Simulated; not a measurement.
# Pd2Pb2CaAu, r2SCAN +U: a self-consistent calculation at fixed positions

Program: an electronic-structure code (development build), plane waves with its own PAW datasets. The cell is a crystal's, with a point defect. It was generated, and needn't be a real material.

## Input

Lengths are in Å, energies in eV and positions fractional. Keys for the starting density, mixing and convergence are left out.

```yaml
crystal:
  lattice:
    - [0.000393, 4.858525, 0.026002]
    - [4.851072, 0.000393, 0.007584]
    - [2.416598, 2.398141, -5.8092]
  atoms:
    - { symbol: Pd, position: [0.736097, 0.27178, 0.496779] }
    - { symbol: Pd, position: [0.279502, 0.774185, 0.515268] }
    - { symbol: Pb, position: [0.343631, 0.375737, 0.218698] }
    - { symbol: Pb, position: [0.59515, 0.641014, 0.758854] }
    - { symbol: Ca, position: [0.983295, 0.984043, 0.037403] }
    - { symbol: Au, position: [0.843867, 0.476991, 0.048898] }
kpoints:
  mp_grid: { grid: [4, 4, 3], shift: [0.0, 0.5, 0.0] }
magnetization:
  spin_polarized: false
scf:
  occupations: { method: fermi_dirac }
  lower_state_search: "off"
hamiltonian:
  pseudopotentials: { kind: paw }
  xc: r2scan
  hubbard:
    projectors: all-electron-ortho-atomic
    sites: [{ species: Pd, l: d, u_eff: 1.9 }]
basis:
  ecutwfc: 500
```

## Result

- Free energy: -52795.1397 eV per cell, -8799.1899 eV per atom (its zero depends on the PAW datasets)
- Energy extrapolated to zero smearing: -52795.0857 eV per cell
- Valence electrons: 93
- k-points at the start of the run: 24
- Spin: not polarised

Electrons near each atom are the smooth valence density's integral over a sphere (radii in Å: Pd 1.40, Pb 1.40, Ca 1.40, Au 1.40). The spheres may overlap, only waves up to 11 Å⁻¹ are summed, and the values aren't ionic charges.

| Atom | Electrons |
|---|---|
| Pd 1 | 17.27 |
| Pd 2 | 17.25 |
| Pb 3 | 12.49 |
| Pb 4 | 12.29 |
| Ca 5 | 8.62 |
| Au 6 | 18.49 |

Eigenvalues of the Hubbard occupation matrices (for one spin):

- Pd 1 4d: 0.94 0.95 0.96 0.97 0.97
- Pd 2 4d: 0.94 0.94 0.95 0.97 0.98

Long-wave Fourier components of the smooth valence density, as its integral over the cell times exp(-iG·r), in electrons:

| h k l | d, Å | Re | Im |
|---|---|---|---|
| 0 0 1 | 5.826 | -5.35 | -5.49 |
| 1 0 0 | 4.501 | -2.53 | 10.8 |
| 0 1 0 | 4.483 | -21.3 | -0.76 |
| 0 1 1 | 4.473 | -26.4 | 1.53 |
| 1 0 1 | 4.467 | 8.99 | 3.76 |
| 1 1 1 | 3.433 | -11.0 | -0.36 |
| 1 -1 0 | 3.433 | -11.6 | -7.94 |
| 1 0 -1 | 3.050 | 19.8 | 14.5 |
| 0 1 -1 | 3.037 | 5.52 | -4.64 |
| 0 1 2 | 3.027 | 4.47 | 3.28 |
| 1 0 2 | 3.018 | 17.5 | 5.46 |
| 1 1 0 | 2.970 | 22.2 | -13.9 |
| 1 -1 -1 | 2.964 | 26.0 | -5.75 |
| 1 -1 1 | 2.950 | 19.2 | -5.42 |

This state isn't known to be the ground state.
